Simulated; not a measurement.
# BaZnCr3, RPBE: a self-consistent calculation at fixed positions

Program: an electronic-structure code (development build), plane waves with its own PAW datasets. The cell is a known structure type with other elements put in, at an estimated volume. It was generated, and needn't be a real material.

## Input

Lengths are in Å, energies in eV and positions fractional. Keys for the starting density, mixing and convergence are left out.

```yaml
crystal:
  lattice:
    - [4.35602, 0.0, 0.0]
    - [0.0, 4.35602, 0.0]
    - [0.0, 0.0, 4.35602]
  atoms:
    - { symbol: Ba, position: [0.5, 0.5, 0.5] }
    - { symbol: Zn, position: [0.0, 0.0, 0.0] }
    - { symbol: Cr, position: [0.0, 0.5, 0.0] }
    - { symbol: Cr, position: [0.5, 0.0, 0.0] }
    - { symbol: Cr, position: [0.0, 0.0, 0.5] }
kpoints:
  mp_grid: { grid: [4, 4, 4], shift: [0.0, 0.0, 0.0] }
magnetization:
  spin_polarized: false
scf:
  occupations: { method: fermi_dirac }
  lower_state_search: "off"
hamiltonian:
  pseudopotentials: { kind: paw }
  xc: rpbe
basis:
  ecutwfc: 420
```

## Result

- Free energy: -19420.1884 eV per cell, -3884.0377 eV per atom (its zero depends on the PAW datasets)
- Energy extrapolated to zero smearing: -19419.9365 eV per cell
- Valence electrons: 64
- k-points at the start of the run: 10
- Spin: not polarised

Electrons near each atom are the smooth valence density's integral over a sphere (radii in Å: Ba 1.40, Zn 1.40, Cr 1.40). The spheres may overlap, only waves up to 11 Å⁻¹ are summed, and the values aren't ionic charges.

| Atom | Electrons |
|---|---|
| Ba 1 | 7.67 |
| Zn 2 | 12.88 |
| Cr 3 | 13.56 |
| Cr 4 | 13.56 |
| Cr 5 | 13.56 |

Long-wave Fourier components of the smooth valence density, as its integral over the cell times exp(-iG·r), in electrons:

| h k l | d, Å | Re | Im |
|---|---|---|---|
| 0 0 1 | 4.356 | 15.6 | 0.00 |
| 0 1 0 | 4.356 | 15.6 | 0.00 |
| 1 0 0 | 4.356 | 15.6 | 0.00 |
| 0 1 1 | 3.080 | 2.64 | 0.00 |
| 0 1 -1 | 3.080 | 2.64 | 0.00 |
| 1 0 1 | 3.080 | 2.64 | 0.00 |
| 1 0 -1 | 3.080 | 2.64 | 0.00 |
| 1 1 0 | 3.080 | 2.64 | 0.00 |
| 1 -1 0 | 3.080 | 2.64 | 0.00 |
| 1 1 1 | 2.515 | -19.3 | 0.00 |
| 1 1 -1 | 2.515 | -19.3 | 0.00 |
| 1 -1 1 | 2.515 | -19.3 | 0.00 |
| 1 -1 -1 | 2.515 | -19.3 | 0.00 |
| 0 0 2 | 2.178 | 29.7 | 0.00 |

This state isn't known to be the ground state.
